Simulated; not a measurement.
# Cu2CoGeSe4, a composed functional: a self-consistent calculation at fixed positions

Program: an electronic-structure code (development build), plane waves with its own PAW datasets. The cell is a known structure type with other elements put in, at an estimated volume. It was generated, and needn't be a real material.

## Input

Lengths are in Å, energies in eV and positions fractional. Keys for the starting density, mixing and convergence are left out.

```yaml
crystal:
  lattice:
    - [0.0, 5.4931, 0.0]
    - [5.4931, 0.0, 0.0]
    - [2.74655, 2.74655, -5.42089]
  atoms:
    - { symbol: Cu, position: [0.75, 0.25, 0.5] }
    - { symbol: Cu, position: [0.25, 0.75, 0.5] }
    - { symbol: Co, position: [0.0, 0.0, 0.0] }
    - { symbol: Ge, position: [0.5, 0.5, 0.0] }
    - { symbol: Se, position: [0.1345, 0.1345, 0.249] }
    - { symbol: Se, position: [0.8655, 0.3835, 0.751] }
    - { symbol: Se, position: [0.6165, 0.6165, 0.249] }
    - { symbol: Se, position: [0.3835, 0.8655, 0.751] }
kpoints:
  mp_grid: { grid: [2, 2, 2], shift: [0, 0, 0] }
magnetization:
  spin_polarized: false
scf:
  occupations: { method: fermi_dirac, width: 0.0724 }
hamiltonian:
  pseudopotentials: { kind: paw }
  xc: { preset: r2scan0, exx: 0.338 }
basis:
  ecutwfc: 500
```

## Result

The hybrid ran on the mesh above. Its free energy and density were then corrected to a 4×4×4 mesh, by adding the change that an r2SCAN run showed between the two meshes.

- Free energy: -44595.9165 eV per cell, -5574.4896 eV per atom (its zero depends on the PAW datasets)
- Valence electrons: 133
- k-points at the start of the run: 4
- Spin: not polarised

Electrons near each atom are the smooth valence density's integral over a sphere (radii in Å: Cu 1.40, Co 1.39, Ge 1.40, Se 1.40). The spheres may overlap, only waves up to 11 Å⁻¹ are summed, and the values aren't ionic charges.

| Atom | Electrons |
|---|---|
| Cu 1 | 18.79 |
| Cu 2 | 18.79 |
| Co 3 | 16.49 |
| Ge 4 | 13.31 |
| Se 5 | 15.25 |
| Se 6 | 15.25 |
| Se 7 | 15.25 |
| Se 8 | 15.25 |

Long-wave Fourier components of the smooth valence density, as its integral over the cell times exp(-iG·r), in electrons:

| h k l | d, Å | Re | Im |
|---|---|---|---|
| 0 0 1 | 5.421 | -6.95 | 0.00 |
| 0 1 0 | 4.900 | 1.04 | 0.00 |
| 0 1 1 | 4.900 | 1.04 | 0.00 |
| 1 0 0 | 4.900 | 1.04 | 0.00 |
| 1 0 1 | 4.900 | 1.04 | 0.00 |
| 1 1 1 | 3.884 | -7.28 | 0.00 |
| 1 -1 0 | 3.884 | -7.28 | 0.00 |
| 1 1 0 | 3.157 | 52.7 | -44.8 |
| 1 1 2 | 3.157 | 52.7 | 44.8 |
| 1 -1 1 | 3.157 | 52.7 | -44.8 |
| 1 -1 -1 | 3.157 | 52.7 | 44.8 |
| 0 1 2 | 3.019 | 4.80 | 0.00 |
| 0 1 -1 | 3.019 | 4.80 | 0.00 |
| 1 0 2 | 3.019 | 4.80 | 0.00 |

This state isn't known to be the ground state.
